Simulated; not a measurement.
# Tb2Al4Si4, PBE: a self-consistent calculation at fixed positions

Program: an electronic-structure code (development build), plane waves with its own PAW datasets. The cell is strained, with displaced atoms. It was generated, and needn't be a real material.

## Input

Lengths are in Å, energies in eV and positions fractional. Keys for the starting density, mixing and convergence are left out.

```yaml
crystal:
  lattice:
    - [6.263437, 3.609854, -0.009261]
    - [-2.068522, 3.576442, -0.019537]
    - [0.0081, -0.030888, 6.456188]
  atoms:
    - { symbol: Tb, position: [0.99458, 0.006754, 0.01701], spin: 6.0 }
    - { symbol: Tb, position: [0.496728, 0.499025, 0.994983], spin: 6.0 }
    - { symbol: Al, position: [0.184789, 0.529157, 0.645509] }
    - { symbol: Al, position: [0.663406, 0.001663, 0.653796] }
    - { symbol: Al, position: [0.351126, 0.017331, 0.36408] }
    - { symbol: Al, position: [0.828261, 0.479911, 0.361393] }
    - { symbol: Si, position: [0.164575, 0.508505, 0.247296] }
    - { symbol: Si, position: [0.666334, 0.01629, 0.272456] }
    - { symbol: Si, position: [0.343711, 0.032841, 0.75396] }
    - { symbol: Si, position: [0.834198, 0.494051, 0.734283] }
kpoints:
  mp_grid: { grid: [3, 4, 3], shift: [0.5, 0.5, 0.5] }
magnetization:
  spin_polarized: true
scf:
  occupations: { method: gaussian, width: 0.1482 }
hamiltonian:
  pseudopotentials: { kind: paw }
  xc: pbe
basis:
  ecutwfc: 420
```

## Result

- Free energy: -24583.8420 eV per cell, -2458.3842 eV per atom (its zero depends on the PAW datasets)
- Energy extrapolated to zero smearing: -24583.7441 eV per cell
- Valence electrons: 66
- k-points at the start of the run: 18
- Spin: collinear
- Total spin moment of the cell: about 11.6 μB

Electrons near each atom are the smooth valence density's integral over a sphere (radii in Å: Tb 1.40, Al 1.40, Si 1.40). The spheres may overlap, only waves up to 11 Å⁻¹ are summed, and the values aren't ionic charges. The spin moments are the program's own, from other spheres that don't overlap.

| Atom | Electrons | Spin moment, μB |
|---|---|---|
| Tb 1 | 16.84 | 5.78 |
| Tb 2 | 16.87 | 5.77 |
| Al 3 | 2.18 | 0.00 |
| Al 4 | 2.35 | -0.01 |
| Al 5 | 2.24 | 0.00 |
| Al 6 | 2.33 | 0.00 |
| Si 7 | 3.53 | -0.02 |
| Si 8 | 3.69 | -0.01 |
| Si 9 | 3.67 | -0.02 |
| Si 10 | 3.58 | -0.02 |

Long-wave Fourier components of the smooth valence density, as its integral over the cell times exp(-iG·r), in electrons:

| h k l | d, Å | Re | Im |
|---|---|---|---|
| 1 0 0 | 7.229 | -0.70 | 0.40 |
| 0 0 1 | 6.456 | 27.3 | -1.04 |
| 1 0 -1 | 4.822 | 0.04 | 1.95 |
| 1 0 1 | 4.809 | 0.28 | -2.70 |
| 0 1 0 | 4.131 | -0.03 | -1.44 |
| 2 0 0 | 3.615 | 21.2 | 1.69 |
| 1 -1 0 | 3.589 | 20.5 | 0.94 |
| 1 1 0 | 3.585 | 20.9 | 0.78 |
| 0 1 -1 | 3.495 | -0.13 | 1.20 |
| 0 1 1 | 3.465 | -0.17 | -2.29 |
| 0 0 2 | 3.228 | 18.1 | -1.64 |
| 2 0 -1 | 3.157 | 27.6 | 2.20 |
| 2 0 1 | 3.150 | 21.8 | 0.30 |
| 1 1 -1 | 3.147 | 21.9 | 1.39 |

This state isn't known to be the ground state. An open f shell has many self-consistent states, and a run often ends in a higher one.
